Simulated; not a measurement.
# Ag4Si4Eu2, revPBE: a self-consistent calculation at fixed positions

Program: an electronic-structure code (development build), plane waves with its own PAW datasets. The cell is strained, with displaced atoms. It was generated, and needn't be a real material.

## Input

Lengths are in Å, energies in eV and positions fractional. Keys for the starting density, mixing and convergence are left out.

```yaml
crystal:
  lattice:
    - [-2.193713, 2.152044, 5.280476]
    - [4.415849, 0.00191, 0.010891]
    - [2.197532, 6.417345, -5.262974]
  atoms:
    - { symbol: Ag, position: [0.12475, 0.25354, 0.627399] }
    - { symbol: Ag, position: [0.624649, 0.258962, 0.11902] }
    - { symbol: Ag, position: [0.367399, 0.736651, 0.868386] }
    - { symbol: Ag, position: [0.866891, 0.736419, 0.369899] }
    - { symbol: Si, position: [0.071685, 0.390293, 0.317414] }
    - { symbol: Si, position: [0.57502, 0.398552, 0.806615] }
    - { symbol: Si, position: [0.436238, 0.622569, 0.195544] }
    - { symbol: Si, position: [0.922, 0.611812, 0.680701] }
    - { symbol: Eu, position: [0.003865, 0.016361, 0.99848] }
    - { symbol: Eu, position: [0.505901, 0.009286, 0.504948] }
kpoints:
  mp_grid: { grid: [4, 5, 3], shift: [0.5, 0.0, 0.5] }
magnetization:
  spin_polarized: false
scf:
  occupations: { method: fermi_dirac }
  lower_state_search: "off"
hamiltonian:
  pseudopotentials: { kind: paw }
  xc: revpbe
basis:
  ecutwfc: 420
```

## Result

- Free energy: -50475.2302 eV per cell, -5047.5230 eV per atom (its zero depends on the PAW datasets)
- Energy extrapolated to zero smearing: -50474.3453 eV per cell
- Valence electrons: 126
- k-points at the start of the run: 30
- Spin: not polarised

Electrons near each atom are the smooth valence density's integral over a sphere (radii in Å: Ag 1.40, Si 1.40, Eu 1.40). The spheres may overlap, only waves up to 11 Å⁻¹ are summed, and the values aren't ionic charges.

| Atom | Electrons |
|---|---|
| Ag 1 | 18.26 |
| Ag 2 | 18.22 |
| Ag 3 | 18.22 |
| Ag 4 | 18.29 |
| Si 5 | 3.34 |
| Si 6 | 3.37 |
| Si 7 | 3.34 |
| Si 8 | 3.39 |
| Eu 9 | 14.66 |
| Eu 10 | 14.68 |

Long-wave Fourier components of the smooth valence density, as the integral over the cell of the density times exp(-iG·r), in electrons:

| h k l | d, Å | Re | Im |
|---|---|---|---|
| 0 0 1 | 7.930 | 0.04 | 1.38 |
| 1 0 0 | 5.452 | -0.14 | 0.48 |
| 1 0 -1 | 5.282 | -37.7 | -0.66 |
| 0 1 0 | 4.081 | 14.0 | -1.81 |
| 1 -1 -1 | 4.067 | 21.4 | 1.24 |
| 1 0 1 | 3.976 | 20.0 | -0.86 |
| 0 0 2 | 3.965 | 16.6 | -0.54 |
| 0 1 1 | 3.865 | 0.41 | -0.43 |
| 1 -1 0 | 3.856 | 0.44 | 0.35 |
| 1 0 -2 | 3.784 | -0.69 | 0.43 |
| 0 1 -1 | 3.431 | -0.73 | -1.69 |
| 1 -1 -2 | 3.420 | -0.32 | -1.26 |
| 0 1 2 | 3.076 | -27.1 | -5.81 |
| 1 -1 1 | 3.074 | -27.3 | -0.49 |

This state isn't known to be the ground state. Spin polarisation was switched off, and a magnetic state may lie much lower.
